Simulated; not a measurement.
# B4Ho2, PBE +U: a self-consistent calculation at fixed positions

Program: an electronic-structure code (development build), plane waves with its own PAW datasets. The cell is strained, with displaced atoms. It was generated, and needn't be a real material.

## Input

Lengths are in Å, energies in eV and positions fractional. Keys for the starting density, mixing and convergence are left out.

```yaml
crystal:
  lattice:
    - [4.928202, 2.815692, 0.014688]
    - [-1.639341, 2.809815, -0.000619]
    - [0.008894, 0.004305, 3.785854]
  atoms:
    - { symbol: B, position: [0.17214, 0.48225, 0.475649] }
    - { symbol: B, position: [0.693274, 0.989152, 0.468537] }
    - { symbol: B, position: [0.330328, 0.050564, 0.535286] }
    - { symbol: B, position: [0.843349, 0.452767, 0.497337] }
    - { symbol: Ho, position: [0.001778, 0.962112, 0.978685], spin: 4.0 }
    - { symbol: Ho, position: [0.489297, 0.483523, 0.990026], spin: 4.0 }
kpoints:
  mp_grid: { grid: [3, 6, 5], shift: [0.5, 0.0, 0.5] }
magnetization:
  spin_polarized: true
scf:
  occupations: { method: fermi_dirac }
hamiltonian:
  pseudopotentials: { kind: paw }
  xc: pbe
  hubbard:
    projectors: all-electron-ortho-atomic
    sites: [{ species: Ho, l: f, u_eff: 7.31 }]
basis:
  ecutwfc: 420
```

## Result

- Free energy: -23263.5575 eV per cell, -3877.2596 eV per atom (its zero depends on the PAW datasets)
- Energy extrapolated to zero smearing: -23263.5176 eV per cell
- Valence electrons: 54
- k-points at the start of the run: 46
- Spin: collinear
- Total spin moment of the cell: about 8.3 μB

Electrons near each atom are the smooth valence density's integral over a sphere (radii in Å: B 1.15, Ho 1.40). The spheres may overlap, only waves up to 11 Å⁻¹ are summed, and the values aren't ionic charges. The spin moments are the program's own, from other spheres that don't overlap.

| Atom | Electrons | Spin moment, μB |
|---|---|---|
| B 1 | 3.11 | -0.01 |
| B 2 | 2.99 | 0.00 |
| B 3 | 3.05 | 0.00 |
| B 4 | 3.09 | -0.01 |
| Ho 5 | 19.14 | 4.03 |
| Ho 6 | 19.09 | 4.01 |

Long-wave Fourier components of the smooth valence density, as the integral over the cell of the density times exp(-iG·r), in electrons:

| h k l | d, Å | Re | Im |
|---|---|---|---|
| 1 0 0 | 5.676 | 0.52 | -1.40 |
| 0 0 1 | 3.786 | 23.4 | 2.79 |
| 0 1 0 | 3.253 | -0.31 | 0.79 |
| 1 0 1 | 3.157 | 0.10 | -0.32 |
| 1 0 -1 | 3.142 | -0.88 | -1.92 |
| 2 0 0 | 2.838 | 22.7 | 1.83 |
| 1 -1 0 | 2.833 | 23.2 | -3.28 |
| 1 1 0 | 2.811 | 22.5 | 5.20 |
| 0 1 -1 | 2.468 | -0.04 | 1.20 |
| 0 1 1 | 2.467 | -0.48 | 3.15 |
| 2 0 1 | 2.276 | 22.4 | 3.11 |
| 1 -1 1 | 2.272 | 22.8 | -1.10 |
| 1 -1 -1 | 2.265 | 21.1 | -5.27 |
| 2 0 -1 | 2.265 | 23.1 | -1.22 |

This state isn't known to be the ground state. An open f shell has many self-consistent states, and a run often ends in a higher one.
